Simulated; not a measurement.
# O4Rb2Zn10, PBE: a self-consistent calculation at fixed positions

Program: an electronic-structure code (development build), plane waves with its own PAW datasets. The cell is disordered. It was generated, and needn't be a real material.

## Input

Lengths are in Å, energies in eV and positions fractional. Keys for the starting density, mixing and convergence are left out.

```yaml
crystal:
  lattice:
    - [5.849753, -0.258291, 0.057934]
    - [0.298579, 6.306699, 0.454126]
    - [-0.950393, 0.712308, 7.976902]
  atoms:
    - { symbol: O, position: [0.337716, 0.33897, 0.800234] }
    - { symbol: O, position: [0.499163, 0.709969, 0.271893] }
    - { symbol: O, position: [0.798887, 0.948606, 0.146323] }
    - { symbol: O, position: [0.096322, 0.803348, 0.753656] }
    - { symbol: Rb, position: [0.560279, 0.74293, 0.893828] }
    - { symbol: Rb, position: [0.777455, 0.002142, 0.485856] }
    - { symbol: Zn, position: [0.966489, 0.487322, 0.147097] }
    - { symbol: Zn, position: [0.129288, 0.074596, 0.910506] }
    - { symbol: Zn, position: [0.170422, 0.892341, 0.220175] }
    - { symbol: Zn, position: [0.631159, 0.416122, 0.636791] }
    - { symbol: Zn, position: [0.998607, 0.469264, 0.834566] }
    - { symbol: Zn, position: [0.659242, 0.222246, 0.958311] }
    - { symbol: Zn, position: [0.231983, 0.223209, 0.370557] }
    - { symbol: Zn, position: [0.558939, 0.386047, 0.214175] }
    - { symbol: Zn, position: [0.33265, 0.715772, 0.518509] }
    - { symbol: Zn, position: [0.970932, 0.499363, 0.464166] }
kpoints:
  mp_grid: { grid: [3, 3, 3], shift: [0.5, 0.0, 0.0] }
magnetization:
  spin_polarized: false
scf:
  occupations: { method: fermi_dirac }
  lower_state_search: "off"
hamiltonian:
  pseudopotentials: { kind: paw }
  xc: pbe
basis:
  ecutwfc: 420
```

## Result

- Free energy: -41987.4256 eV per cell, -2624.2141 eV per atom (its zero depends on the PAW datasets)
- Energy extrapolated to zero smearing: -41987.3131 eV per cell
- Valence electrons: 162
- k-points at the start of the run: 14
- Spin: not polarised

Electrons near each atom are the smooth valence density's integral over a sphere (radii in Å: O 0.95, Rb 1.40, Zn 1.40). The spheres may overlap, only waves up to 11 Å⁻¹ are summed, and the values aren't ionic charges.

| Atom | Electrons |
|---|---|
| O 1 | 5.48 |
| O 2 | 5.43 |
| O 3 | 5.41 |
| O 4 | 5.44 |
| Rb 5 | 7.54 |
| Rb 6 | 7.52 |
| Zn 7 | 11.17 |
| Zn 8 | 11.04 |
| Zn 9 | 11.17 |
| Zn 10 | 11.19 |
| Zn 11 | 11.24 |
| Zn 12 | 11.16 |
| Zn 13 | 11.16 |
| Zn 14 | 11.18 |
| Zn 15 | 11.10 |
| Zn 16 | 11.20 |

Long-wave Fourier components of the smooth valence density, as its integral over the cell times exp(-iG·r), in electrons:

| h k l | d, Å | Re | Im |
|---|---|---|---|
| 0 0 1 | 7.918 | 3.28 | -8.23 |
| 0 1 0 | 6.254 | -20.6 | -9.37 |
| 1 0 0 | 5.818 | 9.56 | -5.18 |
| 0 1 1 | 5.325 | 13.6 | -17.1 |
| 1 0 -1 | 4.965 | 7.49 | 8.06 |
| 0 1 -1 | 4.575 | 7.46 | -4.96 |
| 1 0 1 | 4.453 | 2.29 | 9.85 |
| 1 1 0 | 4.306 | 11.4 | -10.2 |
| 1 -1 0 | 4.215 | -9.69 | -14.7 |
| 1 -1 -1 | 4.047 | 2.89 | -4.25 |
| 0 0 2 | 3.959 | -5.24 | 13.0 |
| 1 1 1 | 3.819 | -2.45 | 1.58 |
| 1 1 -1 | 3.748 | 1.85 | -1.44 |
| 0 1 2 | 3.607 | 20.2 | 5.87 |

This state isn't known to be the ground state.
